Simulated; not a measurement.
# Mo6S8Eu, LDA: a self-consistent calculation at fixed positions

Program: an electronic-structure code (development build), plane waves with its own PAW datasets. The cell is strained, with displaced atoms. It was generated, and needn't be a real material.

## Input

Lengths are in Å, energies in eV and positions fractional. Keys for the starting density, mixing and convergence are left out.

```yaml
crystal:
  lattice:
    - [6.597793, -0.038283, -0.066107]
    - [0.047502, 6.58736, 0.048201]
    - [0.146594, 0.130102, 6.665054]
  atoms:
    - { symbol: Mo, position: [0.563714, 0.22127, 0.407299] }
    - { symbol: Mo, position: [0.441795, 0.763757, 0.582247] }
    - { symbol: S, position: [0.747815, 0.366595, 0.125725] }
    - { symbol: S, position: [0.270674, 0.634916, 0.870654] }
    - { symbol: S, position: [0.130216, 0.745778, 0.376673] }
    - { symbol: S, position: [0.874552, 0.251288, 0.636675] }
    - { symbol: S, position: [0.401676, 0.127106, 0.736813] }
    - { symbol: S, position: [0.631595, 0.862847, 0.246114] }
    - { symbol: S, position: [0.251241, 0.227449, 0.225883] }
    - { symbol: S, position: [0.768146, 0.759099, 0.744948] }
    - { symbol: Mo, position: [0.409748, 0.561351, 0.219764] }
    - { symbol: Mo, position: [0.574038, 0.429826, 0.767806] }
    - { symbol: Eu, position: [0.001646, 0.007164, 0.999858] }
    - { symbol: Mo, position: [0.230511, 0.424787, 0.571305] }
    - { symbol: Mo, position: [0.773204, 0.57825, 0.442023] }
kpoints:
  mp_grid: { grid: [3, 3, 3], shift: [0.0, 0.5, 0.0] }
magnetization:
  spin_polarized: false
scf:
  occupations: { method: fermi_dirac }
  lower_state_search: "off"
hamiltonian:
  pseudopotentials: { kind: paw }
  xc: lda
basis:
  ecutwfc: 420
```

## Result

- Free energy: -44586.7819 eV per cell, -2972.4521 eV per atom (its zero depends on the PAW datasets)
- Energy extrapolated to zero smearing: -44586.2476 eV per cell
- Valence electrons: 149
- k-points at the start of the run: 14
- Spin: not polarised

Electrons near each atom are the smooth valence density's integral over a sphere (radii in Å: Mo 1.40, S 1.32, Eu 1.40). The spheres may overlap, only waves up to 11 Å⁻¹ are summed, and the values aren't ionic charges.

| Atom | Electrons |
|---|---|
| Mo 1 | 12.85 |
| Mo 2 | 12.97 |
| S 3 | 5.41 |
| S 4 | 5.53 |
| S 5 | 5.45 |
| S 6 | 5.41 |
| S 7 | 5.53 |
| S 8 | 5.43 |
| S 9 | 5.45 |
| S 10 | 5.49 |
| Mo 11 | 12.82 |
| Mo 12 | 12.99 |
| Eu 13 | 14.67 |
| Mo 14 | 12.82 |
| Mo 15 | 12.88 |

Long-wave Fourier components of the smooth valence density, as its integral over the cell times exp(-iG·r), in electrons:

| h k l | d, Å | Re | Im |
|---|---|---|---|
| 0 0 1 | 6.665 | -24.5 | 0.82 |
| 1 0 0 | 6.598 | -26.6 | -0.16 |
| 0 1 0 | 6.585 | -25.2 | -0.64 |
| 0 1 1 | 4.749 | 22.0 | -3.32 |
| 1 0 1 | 4.717 | 21.2 | -1.64 |
| 1 1 0 | 4.663 | 22.9 | 1.67 |
| 1 0 -1 | 4.662 | 19.4 | -0.96 |
| 1 -1 0 | 4.659 | 18.8 | 1.03 |
| 0 1 -1 | 4.622 | 20.2 | -0.50 |
| 1 1 1 | 3.871 | 24.4 | -0.12 |
| 1 -1 -1 | 3.838 | 16.6 | 0.34 |
| 1 -1 1 | 3.799 | 14.3 | 1.78 |
| 1 1 -1 | 3.773 | 16.0 | -1.24 |
| 0 0 2 | 3.333 | 1.03 | -3.52 |

This state isn't known to be the ground state.
